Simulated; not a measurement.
# Rb2AlAuB2, r2SCAN: a self-consistent calculation at fixed positions

Program: an electronic-structure code (development build), plane waves with its own PAW datasets. The cell is a crystal's, with a point defect. It was generated, and needn't be a real material.

## Input

Lengths are in Å, energies in eV and positions fractional. Keys for the starting density, mixing and convergence are left out.

```yaml
crystal:
  lattice:
    - [3.064172, 3.813354, -0.050721]
    - [3.0372, -3.791299, -0.076488]
    - [0.126386, -0.020933, -6.085909]
  atoms:
    - { symbol: Rb, position: [0.389178, 0.61251, 0.755185] }
    - { symbol: Rb, position: [0.613133, 0.365329, 0.257265] }
    - { symbol: Al, position: [0.007802, 0.952491, 0.000223] }
    - { symbol: Au, position: [0.996643, 0.016933, 0.49691] }
    - { symbol: B, position: [0.79821, 0.195823, 0.737584] }
    - { symbol: B, position: [0.198352, 0.800382, 0.254698] }
kpoints:
  mp_grid: { grid: [4, 4, 3], shift: [0.5, 0.5, 0.0] }
magnetization:
  spin_polarized: false
scf:
  occupations: { method: cold, width: 0.0155 }
  lower_state_search: "off"
hamiltonian:
  pseudopotentials: { kind: paw }
  xc: r2scan
basis:
  ecutwfc: 500
```

## Result

- Free energy: -20567.5554 eV per cell, -3427.9259 eV per atom (its zero depends on the PAW datasets)
- Energy extrapolated to zero smearing: -20567.5555 eV per cell
- Valence electrons: 46
- k-points at the start of the run: 24
- Spin: not polarised

Electrons near each atom are the smooth valence density's integral over a sphere (radii in Å: Rb 1.40, Al 1.40, Au 1.40, B 1.15). The spheres may overlap, only waves up to 11 Å⁻¹ are summed, and the values aren't ionic charges.

| Atom | Electrons |
|---|---|
| Rb 1 | 7.53 |
| Rb 2 | 7.53 |
| Al 3 | 2.07 |
| Au 4 | 18.05 |
| B 5 | 2.50 |
| B 6 | 2.53 |

Long-wave Fourier components of the smooth valence density, as its integral over the cell times exp(-iG·r), in electrons:

| h k l | d, Å | Re | Im |
|---|---|---|---|
| 0 0 1 | 6.082 | -15.1 | -0.38 |
| 1 0 0 | 4.774 | 8.79 | 0.33 |
| 0 1 0 | 4.740 | 9.32 | -1.80 |
| 1 0 1 | 3.808 | -9.54 | -1.11 |
| 0 1 1 | 3.807 | -16.9 | 1.39 |
| 1 -1 0 | 3.802 | 12.6 | 1.29 |
| 1 0 -1 | 3.705 | -16.1 | -0.30 |
| 0 1 -1 | 3.674 | -8.81 | 2.86 |
| 1 -1 -1 | 3.234 | -0.95 | -2.01 |
| 1 -1 1 | 3.214 | -22.4 | -1.02 |
| 1 1 0 | 3.049 | 23.6 | -0.28 |
| 0 0 2 | 3.041 | 1.28 | 0.92 |
| 1 1 1 | 2.772 | -10.1 | 0.84 |
| 1 1 -1 | 2.681 | -10.7 | 1.11 |

This state isn't known to be the ground state.
